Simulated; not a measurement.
# N4W4, r2SCAN: a self-consistent calculation at fixed positions

Program: an electronic-structure code (development build), plane waves with its own PAW datasets. The cell matches entry 1541850 of the Crystallography Open Database, at 0.975 times its volume per atom.

## Input

Lengths are in Å, energies in eV and positions fractional. Keys for the starting density, mixing and convergence are left out.

```yaml
crystal:
  lattice:
    - [4.0947127, 0.0, 0.0]
    - [0.0, 4.0947127, 0.0]
    - [0.0, 0.0, 4.0947127]
  atoms:
    - { symbol: "N", position: [0.5, 0.0, 0.0] }
    - { symbol: "N", position: [0.0, 0.0, 0.5] }
    - { symbol: "N", position: [0.0, 0.5, 0.0] }
    - { symbol: "N", position: [0.5, 0.5, 0.5] }
    - { symbol: W, position: [0.0, 0.0, 0.0] }
    - { symbol: W, position: [0.0, 0.5, 0.5] }
    - { symbol: W, position: [0.5, 0.5, 0.0] }
    - { symbol: W, position: [0.5, 0.0, 0.5] }
kpoints:
  mp_grid: { grid: [5, 5, 5], shift: [0.0, 0.0, 0.0] }
magnetization:
  spin_polarized: false
scf:
  occupations: { method: fermi_dirac }
  lower_state_search: "off"
hamiltonian:
  pseudopotentials: { kind: paw }
  xc: r2scan
basis:
  ecutwfc: 500
```

## Result

- Free energy: -43122.9196 eV per cell, -5390.3650 eV per atom (its zero depends on the PAW datasets)
- Energy extrapolated to zero smearing: -43122.8527 eV per cell
- Valence electrons: 76
- k-points at the start of the run: 10
- Spin: not polarised

Electrons near each atom are the smooth valence density's integral over a sphere (radii in Å: N 1.02, W 1.40). The spheres may overlap, only waves up to 11 Å⁻¹ are summed, and the values aren't ionic charges.

| Atom | Electrons |
|---|---|
| N 1 | 5.54 |
| N 2 | 5.54 |
| N 3 | 5.54 |
| N 4 | 5.54 |
| W 5 | 13.68 |
| W 6 | 13.68 |
| W 7 | 13.68 |
| W 8 | 13.68 |

Long-wave Fourier components of the smooth valence density, as its integral over the cell times exp(-iG·r), in electrons:

| h k l | d, Å | Re | Im |
|---|---|---|---|
| 1 1 1 | 2.364 | 10.6 | 0.00 |
| 1 1 -1 | 2.364 | 10.6 | 0.00 |
| 1 -1 1 | 2.364 | 10.6 | 0.00 |
| 1 -1 -1 | 2.364 | 10.6 | 0.00 |
| 0 0 2 | 2.047 | 25.4 | 0.00 |
| 0 2 0 | 2.047 | 25.4 | 0.00 |
| 2 0 0 | 2.047 | 25.4 | 0.00 |
| 0 2 2 | 1.448 | 10.3 | 0.00 |
| 0 2 -2 | 1.448 | 10.3 | 0.00 |
| 2 0 2 | 1.448 | 10.3 | 0.00 |
| 2 0 -2 | 1.448 | 10.3 | 0.00 |
| 2 2 0 | 1.448 | 10.3 | 0.00 |
| 2 -2 0 | 1.448 | 10.3 | 0.00 |

This state isn't known to be the ground state.
